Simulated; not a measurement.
# Br2Tl2Y8, a composed functional: a self-consistent calculation at fixed positions

Program: an electronic-structure code (development build), plane waves with its own PAW datasets. The cell is a known structure type with other elements put in, at an estimated volume. It was generated, and needn't be a real material.

## Input

Lengths are in Å, energies in eV and positions fractional. Keys for the starting density, mixing and convergence are left out.

```yaml
crystal:
  lattice:
    - [0.0, 6.114895, 0.0]
    - [6.45502, -3.057448, 0.0]
    - [2.128582, 0.0, -9.937382]
  atoms:
    - { symbol: Br, position: [0.0, 0.5, 0.5] }
    - { symbol: Br, position: [0.5, 0.5, 0.0] }
    - { symbol: Tl, position: [0.226, 0.0, 0.75] }
    - { symbol: Tl, position: [0.774, 0.0, 0.25] }
    - { symbol: "Y", position: [0.7956, 0.124, 0.57] }
    - { symbol: "Y", position: [0.6716, 0.876, 0.93] }
    - { symbol: "Y", position: [0.2044, 0.876, 0.43] }
    - { symbol: "Y", position: [0.3284, 0.124, 0.07] }
    - { symbol: "Y", position: [0.7211, 0.5388, 0.645] }
    - { symbol: "Y", position: [0.1823, 0.4612, 0.855] }
    - { symbol: "Y", position: [0.2789, 0.4612, 0.355] }
    - { symbol: "Y", position: [0.8177, 0.5388, 0.145] }
kpoints:
  mp_grid: { grid: [3, 3, 2], shift: [0.0, 0.5, 0.5] }
magnetization:
  spin_polarized: false
scf:
  occupations: { method: fermi_dirac }
  lower_state_search: "off"
hamiltonian:
  pseudopotentials: { kind: paw }
  xc: { exchange: r2scan, correlation: pbe }
basis:
  ecutwfc: 500
```

## Result

- Free energy: -59368.2002 eV per cell, -4947.3500 eV per atom (its zero depends on the PAW datasets)
- Energy extrapolated to zero smearing: -59368.0081 eV per cell
- Valence electrons: 128
- k-points at the start of the run: 6
- Spin: not polarised

Electrons near each atom are the smooth valence density's integral over a sphere (radii in Å: Br 1.40, Tl 1.40, Y 1.40). The spheres may overlap, only waves up to 11 Å⁻¹ are summed, and the values aren't ionic charges.

| Atom | Electrons |
|---|---|
| Br 1 | 6.91 |
| Br 2 | 6.91 |
| Tl 3 | 11.24 |
| Tl 4 | 11.24 |
| Y 5 | 8.95 |
| Y 6 | 8.95 |
| Y 7 | 8.95 |
| Y 8 | 8.95 |
| Y 9 | 8.95 |
| Y 10 | 8.95 |
| Y 11 | 8.95 |
| Y 12 | 8.95 |

Long-wave Fourier components of the smooth valence density, as its integral over the cell times exp(-iG·r), in electrons:

| h k l | d, Å | Re | Im |
|---|---|---|---|
| 0 1 0 | 6.312 | 1.78 | 0.00 |
| 1 0 0 | 5.503 | 3.91 | 0.00 |
| 1 -1 0 | 5.503 | 3.91 | 0.00 |
| 1 0 1 | 5.012 | -8.52 | 0.00 |
| 1 -1 -1 | 5.012 | 8.52 | 0.00 |
| 0 0 2 | 4.969 | 2.03 | 0.00 |
| 1 0 -1 | 4.638 | -21.0 | 0.00 |
| 1 -1 1 | 4.638 | 21.0 | 0.00 |
| 0 1 2 | 4.375 | -16.9 | 0.00 |
| 1 0 2 | 3.868 | 20.6 | 0.00 |
| 1 -1 -2 | 3.868 | 20.6 | 0.00 |
| 0 1 -2 | 3.559 | 0.71 | 0.00 |
| 1 0 -2 | 3.531 | -28.0 | 0.00 |
| 1 -1 2 | 3.531 | -28.0 | 0.00 |

This state isn't known to be the ground state.
